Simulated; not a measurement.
# Pa, r2SCAN: a self-consistent calculation at fixed positions

Program: an electronic-structure code (development build), plane waves with its own PAW datasets. The cell matches entry 1537782 of the Crystallography Open Database, at 0.999 times its volume per atom.

## Input

Lengths are in Å, energies in eV and positions fractional. Keys for the starting density, mixing and convergence are left out.

```yaml
crystal:
  lattice:
    - [-1.969506, 1.969506, 1.621594]
    - [1.969506, -1.969506, 1.621594]
    - [1.969506, 1.969506, -1.621594]
  atoms:
    - { symbol: Pa, position: [0.0, 0.0, 0.0] }
kpoints:
  mp_grid: { grid: [7, 7, 6], shift: [0.5, 0.5, 0.5] }
magnetization:
  spin_polarized: false
scf:
  occupations: { method: fermi_dirac }
  lower_state_search: "off"
hamiltonian:
  pseudopotentials: { kind: paw }
  xc: r2scan
basis:
  ecutwfc: 500
```

## Result

- Free energy: -13657.5626 eV per cell, -13657.5626 eV per atom (its zero depends on the PAW datasets)
- Energy extrapolated to zero smearing: -13657.5228 eV per cell
- Valence electrons: 13
- k-points at the start of the run: 84
- Spin: not polarised

Electrons near each atom are the smooth valence density's integral over a sphere (radii in Å: Pa 1.40). The spheres may overlap, only waves up to 11 Å⁻¹ are summed, and the values aren't ionic charges.

| Atom | Electrons |
|---|---|
| Pa 1 | 9.98 |

Long-wave Fourier components of the smooth valence density, as its integral over the cell times exp(-iG·r), in electrons:

| h k l | d, Å | Re | Im |
|---|---|---|---|
| 1 -1 0 | 2.785 | 3.96 | 0.00 |
| 0 0 1 | 2.785 | 4.00 | 0.00 |
| 0 1 0 | 2.504 | 3.09 | 0.00 |
| 0 1 -1 | 2.504 | 3.09 | 0.00 |
| 1 0 0 | 2.504 | 3.09 | 0.00 |
| 1 0 -1 | 2.504 | 3.09 | 0.00 |
| 1 -1 -1 | 1.970 | 1.48 | 0.00 |
| 1 -1 1 | 1.970 | 1.48 | 0.00 |
| 1 1 -1 | 1.622 | 0.57 | 0.00 |
| 0 1 1 | 1.548 | 0.34 | 0.00 |
| 1 -2 0 | 1.548 | 0.34 | 0.00 |
| 1 -2 1 | 1.548 | 0.35 | 0.00 |
| 2 -1 -1 | 1.548 | 0.35 | 0.00 |
| 0 1 -2 | 1.548 | 0.34 | 0.00 |

This state isn't known to be the ground state.
